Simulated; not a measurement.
# Au4Nd4Pb2, r2SCAN: a self-consistent calculation at fixed positions

Program: an electronic-structure code (development build), plane waves with its own PAW datasets. The cell is a known structure type with other elements put in, at an estimated volume. It was generated, and needn't be a real material.

## Input

Lengths are in Å, energies in eV and positions fractional. Keys for the starting density, mixing and convergence are left out.

```yaml
crystal:
  lattice:
    - [8.10852433, 0.0, 0.0]
    - [0.0, 8.10852433, 0.0]
    - [0.0, 0.0, 3.75218147]
  atoms:
    - { symbol: Au, position: [0.3717, 0.8717, 0.0] }
    - { symbol: Au, position: [0.1283, 0.3717, 0.0] }
    - { symbol: Au, position: [0.6283, 0.1283, 0.0] }
    - { symbol: Au, position: [0.8717, 0.6283, 0.0] }
    - { symbol: Nd, position: [0.1684, 0.6684, 0.5] }
    - { symbol: Nd, position: [0.3316, 0.1684, 0.5] }
    - { symbol: Nd, position: [0.8316, 0.3316, 0.5] }
    - { symbol: Nd, position: [0.6684, 0.8316, 0.5] }
    - { symbol: Pb, position: [0.0, 0.0, 0.0] }
    - { symbol: Pb, position: [0.5, 0.5, 0.0] }
kpoints:
  mp_grid: { grid: [3, 3, 5], shift: [0.0, 0.0, 0.5] }
magnetization:
  spin_polarized: false
scf:
  occupations: { method: methfessel_paxton, width: 0.0383 }
  lower_state_search: standard
hamiltonian:
  pseudopotentials: { kind: paw }
  xc: r2scan
basis:
  ecutwfc: 500
```

## Result

- Free energy: -105872.6606 eV per cell, -10587.2661 eV per atom (its zero depends on the PAW datasets)
- Energy extrapolated to zero smearing: -105872.6586 eV per cell
- Valence electrons: 160
- k-points at the start of the run: 9
- Spin: not polarised

Electrons near each atom are the smooth valence density's integral over a sphere (radii in Å: Au 1.40, Nd 1.40, Pb 1.40). The spheres may overlap, only waves up to 11 Å⁻¹ are summed, and the values aren't ionic charges.

| Atom | Electrons |
|---|---|
| Au 1 | 18.00 |
| Au 2 | 18.00 |
| Au 3 | 18.00 |
| Au 4 | 18.00 |
| Nd 5 | 11.55 |
| Nd 6 | 11.55 |
| Nd 7 | 11.55 |
| Nd 8 | 11.55 |
| Pb 9 | 12.08 |
| Pb 10 | 12.08 |

Long-wave Fourier components of the smooth valence density, as its integral over the cell times exp(-iG·r), in electrons:

| h k l | d, Å | Re | Im |
|---|---|---|---|
| 1 1 0 | 5.734 | -19.2 | 0.00 |
| 1 -1 0 | 5.734 | -19.2 | 0.00 |
| 0 2 0 | 4.054 | -1.32 | 0.00 |
| 2 0 0 | 4.054 | -1.32 | 0.00 |
| 0 0 1 | 3.752 | 40.6 | 0.00 |
| 1 2 0 | 3.626 | 15.2 | 0.00 |
| 1 -2 0 | 3.626 | -15.2 | 0.00 |
| 2 1 0 | 3.626 | -15.2 | 0.00 |
| 2 -1 0 | 3.626 | 15.2 | 0.00 |
| 1 1 1 | 3.140 | -1.00 | 0.00 |
| 1 1 -1 | 3.140 | -1.00 | 0.00 |
| 1 -1 1 | 3.140 | -1.00 | 0.00 |
| 1 -1 -1 | 3.140 | -1.00 | 0.00 |
| 2 2 0 | 2.867 | 21.0 | 0.00 |

This state isn't known to be the ground state.
